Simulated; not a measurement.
# Mg2Li2, PBE: a self-consistent calculation at fixed positions

Program: an electronic-structure code (development build), plane waves with its own PAW datasets. The cell is a known structure type with other elements put in, then strained and with its atoms displaced. It was generated, and needn't be a real material.

## Input

Lengths are in Å, energies in eV and positions fractional. Keys for the starting density, mixing and convergence are left out.

```yaml
crystal:
  lattice:
    - [-0.011997, 3.138919, 3.136476]
    - [3.062824, 0.007905, 3.116575]
    - [3.087595, 3.143788, -0.016866]
  atoms:
    - { symbol: Mg, position: [0.047316, 0.928052, 0.986824] }
    - { symbol: Mg, position: [0.37312, 0.217507, 0.140233] }
    - { symbol: Li, position: [0.441011, 0.548799, 0.510782] }
    - { symbol: Li, position: [0.703913, 0.823972, 0.714043] }
kpoints:
  mp_grid: { grid: [5, 5, 5], shift: [0.0, 0.5, 0.0] }
magnetization:
  spin_polarized: false
scf:
  occupations: { method: fermi_dirac }
  lower_state_search: "off"
hamiltonian:
  pseudopotentials: { kind: paw }
  xc: pbe
basis:
  ecutwfc: 420
```

## Result

- Free energy: -4255.2133 eV per cell, -1063.8033 eV per atom (its zero depends on the PAW datasets)
- Energy extrapolated to zero smearing: -4255.1844 eV per cell
- Valence electrons: 26
- k-points at the start of the run: 63
- Spin: not polarised

Electrons near each atom are the smooth valence density's integral over a sphere (radii in Å: Mg 1.40, Li 1.40). The spheres may overlap, only waves up to 11 Å⁻¹ are summed, and the values aren't ionic charges.

| Atom | Electrons |
|---|---|
| Mg 1 | 9.22 |
| Mg 2 | 9.23 |
| Li 3 | 2.97 |
| Li 4 | 2.99 |

Long-wave Fourier components of the smooth valence density, as its integral over the cell times exp(-iG·r), in electrons:

| h k l | d, Å | Re | Im |
|---|---|---|---|
| 0 0 1 | 3.618 | 10.0 | -3.10 |
| 1 0 0 | 3.610 | -0.60 | -6.50 |
| 1 1 1 | 3.592 | 4.55 | 7.35 |
| 0 1 0 | 3.579 | 7.41 | -1.64 |
| 1 0 1 | 3.137 | 0.02 | -1.32 |
| 1 1 0 | 3.135 | 1.08 | 5.46 |
| 0 1 1 | 3.081 | 1.60 | -2.17 |
| 2 1 1 | 2.219 | 13.8 | -3.00 |
| 0 1 -1 | 2.216 | 13.8 | -1.97 |
| 1 0 -1 | 2.211 | 9.21 | -7.55 |
| 1 1 2 | 2.203 | 12.9 | 6.62 |
| 1 -1 0 | 2.194 | 10.1 | -7.09 |
| 1 2 1 | 2.184 | 13.2 | 4.69 |
| 1 1 -1 | 1.894 | -0.60 | -0.14 |

This state isn't known to be the ground state.
